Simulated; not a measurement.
# F6CrHg, PBE with spin-orbit coupling: a self-consistent calculation at fixed positions

Program: an electronic-structure code (development build), plane waves with its own PAW datasets. The cell is strained, with displaced atoms. It was generated, and needn't be a real material.

## Input

Lengths are in Å, energies in eV and positions fractional. Keys for the starting density, mixing and convergence are left out.

```yaml
crystal:
  lattice:
    - [5.052301, 0.060223, -0.039032]
    - [-2.473996, 4.384068, 0.043943]
    - [-0.070963, -2.916629, 4.757037]
  atoms:
    - { symbol: F, position: [0.241443, 0.867293, 0.799986] }
    - { symbol: F, position: [0.941657, 0.178345, 0.831023] }
    - { symbol: F, position: [0.62941, 0.549103, 0.833881] }
    - { symbol: F, position: [0.766252, 0.181932, 0.229345] }
    - { symbol: F, position: [0.058072, 0.830985, 0.187093] }
    - { symbol: F, position: [0.388312, 0.501358, 0.223719] }
    - { symbol: Cr, position: [0.992417, 0.007022, 0.986322] }
    - { symbol: Hg, position: [0.471218, 0.986009, 0.475933] }
kpoints:
  mp_grid: { grid: [4, 5, 4], shift: [0.0, 0.0, 0.5] }
magnetization:
  noncollinear: true
  spin_orbit: true
scf:
  occupations: { method: fermi_dirac, width: 0.1107 }
hamiltonian:
  pseudopotentials: { kind: paw_fr }
  xc: pbe
basis:
  ecutwfc: 420
```

## Result

- Free energy: -22079.2096 eV per cell, -2759.9012 eV per atom (its zero depends on the PAW datasets)
- Energy extrapolated to zero smearing: -22079.0352 eV per cell
- Valence electrons: 76
- k-points at the start of the run: 40
- Spin: spinor wavefunctions, with every site's spin moment under 0.01 μB

Electrons near each atom are the smooth valence density's integral over a sphere (radii in Å: F 0.96, Cr 1.40, Hg 1.40). The spheres may overlap, only waves up to 11 Å⁻¹ are summed, and the values aren't ionic charges.

| Atom | Electrons |
|---|---|
| F 1 | 6.69 |
| F 2 | 6.86 |
| F 3 | 6.67 |
| F 4 | 6.67 |
| F 5 | 6.74 |
| F 6 | 6.72 |
| Cr 7 | 15.71 |
| Hg 8 | 18.52 |

Long-wave Fourier components of the smooth valence density, as its integral over the cell times exp(-iG·r), in electrons:

| h k l | d, Å | Re | Im |
|---|---|---|---|
| 0 0 1 | 4.773 | 7.99 | -2.93 |
| 1 0 0 | 4.222 | -0.79 | -1.75 |
| 0 1 -1 | 4.204 | -2.66 | -1.36 |
| 1 -1 0 | 4.175 | -2.65 | -0.69 |
| 1 0 -1 | 3.780 | 26.7 | 0.42 |
| 0 1 0 | 3.776 | 25.0 | 1.56 |
| 1 -1 1 | 3.680 | 28.7 | 4.92 |
| 1 -1 -1 | 2.787 | 19.7 | -2.33 |
| 1 0 1 | 2.773 | 21.7 | 5.85 |
| 0 1 -2 | 2.765 | 17.0 | -3.47 |
| 1 1 -1 | 2.569 | 8.31 | 0.96 |
| 2 -1 0 | 2.525 | 7.32 | 3.09 |
| 1 -2 1 | 2.516 | -2.01 | 1.92 |
| 0 1 1 | 2.415 | -3.28 | 0.25 |

A later search on this cell and these settings reached a state 97 meV per atom lower, so the state above isn't the ground state.
